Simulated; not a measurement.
# Mn2S2, r2SCAN: a self-consistent calculation at fixed positions

Program: an electronic-structure code (development build), plane waves with its own PAW datasets. The cell is a known structure type with other elements put in, at an estimated volume. It was generated, and needn't be a real material.

## Input

Lengths are in Å, energies in eV and positions fractional. Keys for the starting density, mixing and convergence are left out.

```yaml
crystal:
  lattice:
    - [5.25015372, 2.62507686, 2.62507686]
    - [2.62507686, 5.25015372, 2.62507686]
    - [2.62507686, 2.62507686, 5.25015372]
  atoms:
    - { symbol: Mn, position: [0.0, 0.0, 0.0], spin: 5.0 }
    - { symbol: Mn, position: [0.5, 0.5, 0.5], spin: -5.0 }
    - { symbol: S, position: [0.25, 0.25, 0.25] }
    - { symbol: S, position: [0.75, 0.75, 0.75] }
kpoints:
  mp_grid: { grid: [6, 6, 6], shift: [0.0, 0.0, 0.0] }
magnetization:
  spin_polarized: true
scf:
  occupations: { method: gaussian, width: 0.0983 }
hamiltonian:
  pseudopotentials: { kind: paw }
  xc: r2scan
basis:
  ecutwfc: 500
```

## Result

- Free energy: -9623.8945 eV per cell, -2405.9736 eV per atom (its zero depends on the PAW datasets)
- Energy extrapolated to zero smearing: -9623.8945 eV per cell
- Valence electrons: 42
- k-points at the start of the run: 32
- Spin: collinear
- Total spin moment of the cell: about 0.0 μB

Electrons near each atom are the smooth valence density's integral over a sphere (radii in Å: Mn 1.40, S 1.32). The spheres may overlap, only waves up to 11 Å⁻¹ are summed, and the values aren't ionic charges. The spin moments are the program's own, from other spheres that don't overlap.

| Atom | Electrons | Spin moment, μB |
|---|---|---|
| Mn 1 | 13.87 | 4.36 |
| Mn 2 | 13.87 | -4.36 |
| S 3 | 5.45 | 0.00 |
| S 4 | 5.45 | 0.00 |

Long-wave Fourier components of the smooth valence density, as its integral over the cell times exp(-iG·r), in electrons:

| h k l | d, Å | Re | Im |
|---|---|---|---|
| 0 1 1 | 3.031 | 15.3 | 0.00 |
| 1 0 1 | 3.031 | 15.3 | 0.00 |
| 1 1 0 | 3.031 | 15.3 | 0.00 |
| 2 2 2 | 3.031 | 15.3 | 0.00 |
| 2 1 1 | 2.625 | 23.0 | 0.00 |
| 1 1 2 | 2.625 | 23.0 | 0.00 |
| 1 2 1 | 2.625 | 23.0 | 0.00 |
| 3 3 2 | 1.856 | 15.1 | 0.00 |
| 1 0 -1 | 1.856 | 15.1 | 0.00 |
| 1 -1 0 | 1.856 | 15.1 | 0.00 |
| 3 2 3 | 1.856 | 15.1 | 0.00 |
| 2 3 3 | 1.856 | 15.1 | 0.00 |
| 0 1 -1 | 1.856 | 15.1 | 0.00 |
| 2 0 0 | 1.583 | 11.5 | 0.00 |

This state isn't known to be the ground state.
